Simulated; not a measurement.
# Sb4S4N2, r2SCAN: a self-consistent calculation at fixed positions

Program: an electronic-structure code (development build), plane waves with its own PAW datasets. The cell is a crystal's, with a point defect. It was generated, and needn't be a real material.

## Input

Lengths are in Å, energies in eV and positions fractional. Keys for the starting density, mixing and convergence are left out.

```yaml
crystal:
  lattice:
    - [-0.083858, 3.828052, 0.017432]
    - [4.974967, -2.027877, -0.076155]
    - [0.056525, 1.865284, -10.620612]
  atoms:
    - { symbol: Sb, position: [0.976649, 0.724639, 0.815275] }
    - { symbol: Sb, position: [0.024367, 0.217967, 0.186291] }
    - { symbol: Sb, position: [0.830667, 0.253607, 0.60527] }
    - { symbol: Sb, position: [0.186997, 0.739567, 0.398284] }
    - { symbol: S, position: [0.368494, 0.773891, 0.989942] }
    - { symbol: "N", position: [0.631275, 0.191428, 0.025483] }
    - { symbol: "N", position: [0.23622, 0.14197, 0.743383] }
    - { symbol: S, position: [0.791671, 0.810397, 0.247986] }
    - { symbol: S, position: [0.611409, 0.806678, 0.566213] }
    - { symbol: S, position: [0.337502, 0.221479, 0.410709] }
kpoints:
  mp_grid: { grid: [5, 4, 2], shift: [0.5, 0.0, 0.5] }
magnetization:
  spin_polarized: false
scf:
  occupations: { method: gaussian, width: 0.0362 }
  lower_state_search: "off"
hamiltonian:
  pseudopotentials: { kind: paw }
  xc: r2scan
basis:
  ecutwfc: 500
```

## Result

- Free energy: -30382.9280 eV per cell, -3038.2928 eV per atom (its zero depends on the PAW datasets)
- Energy extrapolated to zero smearing: -30382.9280 eV per cell
- Valence electrons: 94
- k-points at the start of the run: 20
- Spin: not polarised

Electrons near each atom are the smooth valence density's integral over a sphere (radii in Å: Sb 1.40, S 1.32, N 1.02). The spheres may overlap, only waves up to 11 Å⁻¹ are summed, and the values aren't ionic charges.

| Atom | Electrons |
|---|---|
| Sb 1 | 12.91 |
| Sb 2 | 13.20 |
| Sb 3 | 13.09 |
| Sb 4 | 13.18 |
| S 5 | 5.16 |
| N 6 | 4.39 |
| N 7 | 4.59 |
| S 8 | 5.79 |
| S 9 | 5.58 |
| S 10 | 5.48 |

Long-wave Fourier components of the smooth valence density, as its integral over the cell times exp(-iG·r), in electrons:

| h k l | d, Å | Re | Im |
|---|---|---|---|
| 0 0 1 | 10.627 | -11.0 | -1.65 |
| 0 0 2 | 5.313 | -5.52 | -0.50 |
| 0 1 0 | 4.928 | 8.24 | 0.55 |
| 0 1 1 | 4.510 | -3.20 | -2.13 |
| 0 1 -1 | 4.433 | 5.10 | 2.40 |
| 0 1 2 | 3.655 | -31.3 | -2.91 |
| 1 -1 0 | 3.579 | -11.0 | 0.40 |
| 0 1 -2 | 3.573 | 28.2 | 4.87 |
| 1 -1 1 | 3.560 | 19.3 | -5.53 |
| 0 0 3 | 3.542 | -5.18 | -1.66 |
| 1 0 1 | 3.466 | -8.30 | 1.71 |
| 1 0 0 | 3.466 | 20.3 | -1.48 |
| 1 -1 -1 | 3.246 | -5.70 | 1.49 |
| 1 -1 2 | 3.203 | 6.64 | 2.24 |

This state isn't known to be the ground state.
